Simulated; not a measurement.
# Ru2V2, LDA with spin-orbit coupling: a self-consistent calculation at fixed positions

Program: an electronic-structure code (development build), plane waves with its own PAW datasets. The cell matches entry 1527436 of the Crystallography Open Database, at 1.039 times its volume per atom.

## Input

Lengths are in Å, energies in eV and positions fractional. Keys for the starting density, mixing and convergence are left out.

```yaml
crystal:
  lattice:
    - [2.997611, 0.0, 0.0]
    - [0.0, 5.995222, 0.0]
    - [0.0, 0.0, 3.129262]
  atoms:
    - { symbol: Ru, position: [0.0, 0.0, 0.0], spin: 2, spin_axis: [1.0, 0.0, 0.0] }
    - { symbol: Ru, position: [0.0, 0.5, 0.0], spin: 2, spin_axis: [1.0, 0.0, 0.0] }
    - { symbol: V, position: [0.5, 0.25, 0.5], spin: 2, spin_axis: [1.0, 0.0, 0.0] }
    - { symbol: V, position: [0.5, 0.75, 0.5], spin: 2, spin_axis: [1.0, 0.0, 0.0] }
kpoints:
  mp_grid: { grid: [6, 3, 6], shift: [0.0, 0.0, 0.0] }
magnetization:
  noncollinear: true
  spin_orbit: true
scf:
  occupations: { method: gaussian, width: 0.0153 }
hamiltonian:
  pseudopotentials: { kind: paw_fr }
  xc: lda
basis:
  ecutwfc: 420
```

## Result

- Free energy: -17241.1443 eV per cell, -4310.2861 eV per atom (its zero depends on the PAW datasets)
- Energy extrapolated to zero smearing: -17241.1442 eV per cell
- Valence electrons: 58
- k-points at the start of the run: 32
- Spin: spinor wavefunctions
- Total spin moment of the cell: about (0.3, 0.0, 0.0) μB

Electrons near each atom are the smooth valence density's integral over a sphere (radii in Å: Ru 1.40, V 1.40). The spheres may overlap, only waves up to 11 Å⁻¹ are summed, and the values aren't ionic charges. The spin moments are the program's own, under a smooth weight round each atom that overlaps its neighbours', so an atom can show some of a neighbour's spin and they needn't add up to the total.

| Atom | Electrons | Spin moment (x, y, z), μB |
|---|---|---|
| Ru 1 | 15.28 | 0.00, 0.00, 0.00 |
| Ru 2 | 15.28 | 0.00, 0.00, 0.00 |
| V 3 | 12.44 | 0.14, 0.00, 0.00 |
| V 4 | 12.44 | 0.14, 0.00, 0.00 |

Long-wave Fourier components of the smooth valence density, as its integral over the cell times exp(-iG·r), in electrons:

| h k l | d, Å | Re | Im |
|---|---|---|---|
| 0 0 1 | 3.129 | 2.85 | 0.00 |
| 0 2 0 | 2.998 | 2.60 | 0.00 |
| 1 0 0 | 2.998 | 2.60 | 0.00 |
| 0 2 1 | 2.165 | 25.3 | 0.00 |
| 0 2 -1 | 2.165 | 25.3 | 0.00 |
| 1 0 1 | 2.165 | 25.3 | 0.00 |
| 1 0 -1 | 2.165 | 25.3 | 0.00 |
| 1 2 0 | 2.120 | 24.6 | 0.00 |
| 1 -2 0 | 2.120 | 24.6 | 0.00 |
| 1 2 1 | 1.755 | -0.58 | 0.00 |
| 1 2 -1 | 1.755 | -0.58 | 0.00 |
| 1 -2 1 | 1.755 | -0.58 | 0.00 |
| 1 -2 -1 | 1.755 | -0.58 | 0.00 |
| 0 0 2 | 1.565 | 14.8 | 0.00 |

This state isn't known to be the ground state.
